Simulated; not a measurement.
# Cs4Co4Cl11, PBE: a self-consistent calculation at fixed positions

Program: an electronic-structure code (development build), plane waves with its own PAW datasets. The cell is a crystal's, with a point defect. It was generated, and needn't be a real material.

## Input

Lengths are in Å, energies in eV and positions fractional. Keys for the starting density, mixing and convergence are left out.

```yaml
crystal:
  lattice:
    - [6.854604, 0.158926, -0.074804]
    - [-3.289668, 5.967112, 0.096104]
    - [-0.125294, 0.113535, 11.783169]
  atoms:
    - { symbol: Cs, position: [0.343752, 0.673873, 0.369593] }
    - { symbol: Cs, position: [0.332298, 0.672861, 0.882049] }
    - { symbol: Cs, position: [0.665275, 0.358269, 0.125035] }
    - { symbol: Cs, position: [0.660585, 0.339858, 0.625465] }
    - { symbol: Co, position: [0.997347, 0.991747, 0.987302] }
    - { symbol: Co, position: [0.015708, 0.014341, 0.513412] }
    - { symbol: Co, position: [0.997183, 0.990153, 0.255664] }
    - { symbol: Co, position: [0.00857, 0.988988, 0.747413] }
    - { symbol: Cl, position: [0.16149, 0.86063, 0.125095] }
    - { symbol: Cl, position: [0.183722, 0.860597, 0.631826] }
    - { symbol: Cl, position: [0.293992, 0.137712, 0.384702] }
    - { symbol: Cl, position: [0.328226, 0.178436, 0.872808] }
    - { symbol: Cl, position: [0.164557, 0.339378, 0.128221] }
    - { symbol: Cl, position: [0.151069, 0.314791, 0.632876] }
    - { symbol: Cl, position: [0.867754, 0.153135, 0.388603] }
    - { symbol: Cl, position: [0.681389, 0.858229, 0.132821] }
    - { symbol: Cl, position: [0.690263, 0.860596, 0.623578] }
    - { symbol: Cl, position: [0.834319, 0.652233, 0.375355] }
    - { symbol: Cl, position: [0.852442, 0.709766, 0.873815] }
kpoints:
  mp_grid: { grid: [3, 3, 2], shift: [0.5, 0.5, 0.0] }
magnetization:
  spin_polarized: false
scf:
  occupations: { method: fermi_dirac }
  lower_state_search: "off"
hamiltonian:
  pseudopotentials: { kind: paw }
  xc: pbe
basis:
  ecutwfc: 420
```

## Result

- Free energy: -55080.5338 eV per cell, -2898.9755 eV per atom (its zero depends on the PAW datasets)
- Energy extrapolated to zero smearing: -55080.1936 eV per cell
- Valence electrons: 181
- k-points at the start of the run: 10
- Spin: not polarised

Electrons near each atom are the smooth valence density's integral over a sphere (radii in Å: Cs 1.40, Co 1.39, Cl 1.28). The spheres may overlap, only waves up to 11 Å⁻¹ are summed, and the values aren't ionic charges.

| Atom | Electrons |
|---|---|
| Cs 1 | 6.71 |
| Cs 2 | 6.70 |
| Cs 3 | 6.71 |
| Cs 4 | 6.71 |
| Co 5 | 16.41 |
| Co 6 | 16.76 |
| Co 7 | 16.47 |
| Co 8 | 16.62 |
| Cl 9 | 6.26 |
| Cl 10 | 6.29 |
| Cl 11 | 6.28 |
| Cl 12 | 6.24 |
| Cl 13 | 6.19 |
| Cl 14 | 6.27 |
| Cl 15 | 6.29 |
| Cl 16 | 6.22 |
| Cl 17 | 6.25 |
| Cl 18 | 6.21 |
| Cl 19 | 6.33 |

Long-wave Fourier components of the smooth valence density, as its integral over the cell times exp(-iG·r), in electrons:

| h k l | d, Å | Re | Im |
|---|---|---|---|
| 0 0 1 | 11.779 | -5.86 | -1.64 |
| 1 0 0 | 6.079 | 61.9 | -8.05 |
| 0 1 0 | 6.041 | 62.8 | 6.16 |
| 0 0 2 | 5.890 | -0.60 | -5.64 |
| 1 -1 0 | 5.843 | 68.3 | -8.04 |
| 1 0 -1 | 5.424 | -8.07 | -2.17 |
| 0 1 1 | 5.420 | -5.90 | 8.80 |
| 1 0 1 | 5.381 | 0.95 | -2.03 |
| 0 1 -1 | 5.332 | -2.38 | 4.33 |
| 1 -1 -1 | 5.295 | -4.09 | -7.69 |
| 1 -1 1 | 5.176 | 5.94 | -0.13 |
| 0 1 2 | 4.260 | -7.26 | -5.76 |
| 1 0 -2 | 4.251 | -6.38 | 0.62 |
| 1 0 2 | 4.210 | 5.56 | -0.69 |

This state isn't known to be the ground state.
